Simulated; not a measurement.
# Ge2BaAl2, PBE: a self-consistent calculation at fixed positions

Program: an electronic-structure code (development build), plane waves with its own PAW datasets. The cell is strained, with displaced atoms. It was generated, and needn't be a real material.

## Input

Lengths are in Å, energies in eV and positions fractional. Keys for the starting density, mixing and convergence are left out.

```yaml
crystal:
  lattice:
    - [0.001102, 4.2212, -0.002288]
    - [4.212591, 0.001102, 0.001665]
    - [2.104171, 2.114829, -6.767]
  atoms:
    - { symbol: Ge, position: [0.368552, 0.347474, 0.27599] }
    - { symbol: Ge, position: [0.634568, 0.626667, 0.721308] }
    - { symbol: Ba, position: [0.016508, 0.001871, 0.993706] }
    - { symbol: Al, position: [0.758535, 0.262839, 0.491038] }
    - { symbol: Al, position: [0.238515, 0.768477, 0.505038] }
kpoints:
  mp_grid: { grid: [5, 5, 3], shift: [0.0, 0.0, 0.0] }
magnetization:
  spin_polarized: false
scf:
  occupations: { method: fermi_dirac, width: 0.014 }
  lower_state_search: "off"
hamiltonian:
  pseudopotentials: { kind: paw }
  xc: pbe
basis:
  ecutwfc: 420
```

## Result

- Free energy: -15616.4470 eV per cell, -3123.2894 eV per atom (its zero depends on the PAW datasets)
- Energy extrapolated to zero smearing: -15616.4460 eV per cell
- Valence electrons: 44
- k-points at the start of the run: 38
- Spin: not polarised

Electrons near each atom are the smooth valence density's integral over a sphere (radii in Å: Ge 1.40, Ba 1.40, Al 1.40). The spheres may overlap, only waves up to 11 Å⁻¹ are summed, and the values aren't ionic charges.

| Atom | Electrons |
|---|---|
| Ge 1 | 13.10 |
| Ge 2 | 13.10 |
| Ba 3 | 7.33 |
| Al 4 | 2.16 |
| Al 5 | 2.15 |

Long-wave Fourier components of the smooth valence density, as its integral over the cell times exp(-iG·r), in electrons:

| h k l | d, Å | Re | Im |
|---|---|---|---|
| 0 0 1 | 6.767 | -1.02 | 0.22 |
| 1 0 1 | 4.031 | -8.74 | -0.32 |
| 1 0 0 | 4.029 | -9.79 | -0.40 |
| 0 1 0 | 4.023 | -9.10 | -1.24 |
| 0 1 1 | 4.021 | -9.50 | -1.16 |
| 0 0 2 | 3.383 | -13.9 | 0.04 |
| 1 0 2 | 3.084 | 20.9 | 0.03 |
| 1 0 -1 | 3.081 | 20.1 | -0.82 |
| 0 1 -1 | 3.080 | 20.6 | 1.08 |
| 0 1 2 | 3.078 | 20.5 | 1.90 |
| 1 1 1 | 2.983 | 21.7 | 1.38 |
| 1 -1 0 | 2.981 | 21.7 | -2.19 |
| 1 1 2 | 2.729 | -0.25 | -0.47 |
| 1 -1 1 | 2.729 | -0.48 | 0.26 |

This state isn't known to be the ground state.
